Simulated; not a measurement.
# Ag4Ho2, r2SCAN: a self-consistent calculation at fixed positions

Program: an electronic-structure code (development build), plane waves with its own PAW datasets. The cell is a known structure type with other elements put in, then strained and with its atoms displaced. It was generated, and needn't be a real material.

## Input

Lengths are in Å, energies in eV and positions fractional. Keys for the starting density, mixing and convergence are left out.

```yaml
crystal:
  lattice:
    - [-2.269203, 3.775635, 3.805584]
    - [4.701951, -0.057571, 0.148059]
    - [2.178557, 3.61622, -3.712183]
  atoms:
    - { symbol: Ag, position: [0.234273, 0.149182, 0.888189] }
    - { symbol: Ag, position: [0.598938, 0.169938, 0.269624] }
    - { symbol: Ag, position: [0.758531, 0.829709, 0.107961] }
    - { symbol: Ag, position: [0.394856, 0.84446, 0.732912] }
    - { symbol: Ho, position: [0.778435, 0.50808, 0.729677], spin: 4.0 }
    - { symbol: Ho, position: [0.201494, 0.474227, 0.272114], spin: -4.0 }
kpoints:
  mp_grid: { grid: [4, 5, 4], shift: [0.0, 0.0, 0.0] }
magnetization:
  spin_polarized: true
scf:
  occupations: { method: gaussian, width: 0.0387 }
hamiltonian:
  pseudopotentials: { kind: paw }
  xc: r2scan
basis:
  ecutwfc: 500
```

## Result

- Free energy: -53080.8532 eV per cell, -8846.8089 eV per atom (its zero depends on the PAW datasets)
- Energy extrapolated to zero smearing: -53080.8479 eV per cell
- Valence electrons: 118
- k-points at the start of the run: 42
- Spin: collinear
- Total spin moment of the cell: about 0.0 μB

Electrons near each atom are the smooth valence density's integral over a sphere (radii in Å: Ag 1.40, Ho 1.40). The spheres may overlap, only waves up to 11 Å⁻¹ are summed, and the values aren't ionic charges. The spin moments are the program's own, from other spheres that don't overlap.

| Atom | Electrons | Spin moment, μB |
|---|---|---|
| Ag 1 | 18.28 | 0.00 |
| Ag 2 | 18.26 | 0.00 |
| Ag 3 | 18.24 | 0.00 |
| Ag 4 | 18.30 | 0.00 |
| Ho 5 | 18.78 | 3.59 |
| Ho 6 | 18.77 | -3.58 |

Long-wave Fourier components of the smooth valence density, as its integral over the cell times exp(-iG·r), in electrons:

| h k l | d, Å | Re | Im |
|---|---|---|---|
| 1 0 0 | 5.388 | -15.6 | 0.08 |
| 0 0 1 | 5.245 | 17.0 | 0.36 |
| 0 1 0 | 4.122 | 0.13 | -1.42 |
| 1 -1 0 | 4.009 | -5.63 | -2.99 |
| 0 1 1 | 3.916 | 2.09 | 3.69 |
| 1 -1 -1 | 3.889 | -4.92 | 0.00 |
| 1 0 -1 | 3.826 | -2.77 | 1.41 |
| 1 0 1 | 3.694 | 9.50 | -0.82 |
| 1 1 0 | 2.836 | -25.7 | -2.82 |
| 0 1 -1 | 2.826 | 22.1 | -0.51 |
| 1 -1 1 | 2.762 | 42.4 | -1.03 |
| 1 1 1 | 2.740 | 42.0 | 1.46 |
| 2 -1 0 | 2.727 | 36.5 | 3.75 |
| 2 -1 -1 | 2.713 | -29.6 | 0.07 |

This state isn't known to be the ground state. An open f shell has many self-consistent states, and a run often ends in a higher one.
